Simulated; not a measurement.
# SRb, PBE: a self-consistent calculation at fixed positions

Program: an electronic-structure code (development build), plane waves with its own PAW datasets. The system is an isolated atom, molecule or cluster in a periodic box.

## Input

Lengths are in Å, energies in eV and positions fractional. Keys for the starting density, mixing and convergence are left out.

```yaml
crystal:
  lattice:
    - [8.430466, 0.0, 0.0]
    - [0.0, 8.680708, 0.0]
    - [0.0, 0.0, 9.643913]
  atoms:
    - { symbol: S, position: [0.830703, 0.142586, 0.730739] }
    - { symbol: Rb, position: [0.976491, 0.808224, 0.831868] }
kpoints:
  mp_grid: { grid: [1, 1, 1], shift: [0.0, 0.0, 0.0] }
magnetization:
  spin_polarized: false
scf:
  occupations: { method: fermi_dirac }
  lower_state_search: "off"
hamiltonian:
  pseudopotentials: { kind: paw }
  xc: pbe
basis:
  ecutwfc: 420
```

## Result

- Free energy: -4168.3228 eV per cell, -2084.1614 eV per atom (its zero depends on the PAW datasets)
- Energy extrapolated to zero smearing: -4168.1934 eV per cell
- Valence electrons: 15
- k-points at the start of the run: 1
- Spin: not polarised

Electrons near each atom are the smooth valence density's integral over a sphere (radii in Å: S 1.32, Rb 1.40). The spheres may overlap, only waves up to 11 Å⁻¹ are summed, and the values aren't ionic charges.

| Atom | Electrons |
|---|---|
| S 1 | 4.96 |
| Rb 2 | 7.42 |

Long-wave Fourier components of the smooth valence density, as its integral over the cell times exp(-iG·r), in electrons:

| h k l | d, Å | Re | Im |
|---|---|---|---|
| 0 0 1 | 9.644 | 3.05 | 12.8 |
| 0 1 0 | 8.681 | 6.50 | 2.37 |
| 1 0 0 | 8.431 | 10.3 | 6.30 |
| 0 1 1 | 6.452 | -0.72 | 9.33 |
| 0 1 -1 | 6.452 | 2.40 | -1.89 |
| 1 0 1 | 6.347 | -2.44 | 8.63 |
| 1 0 -1 | 6.347 | 8.68 | -8.71 |
| 1 1 0 | 6.048 | 6.68 | 7.65 |
| 1 -1 0 | 6.048 | 1.48 | -1.10 |
| 1 1 1 | 5.124 | -6.18 | 8.92 |
| 1 1 -1 | 5.124 | 6.46 | -2.86 |
| 1 -1 1 | 5.124 | 2.25 | -2.23 |
| 1 -1 -1 | 5.124 | 1.26 | -4.33 |
| 0 0 2 | 4.822 | -7.68 | 4.35 |

This state isn't known to be the ground state.
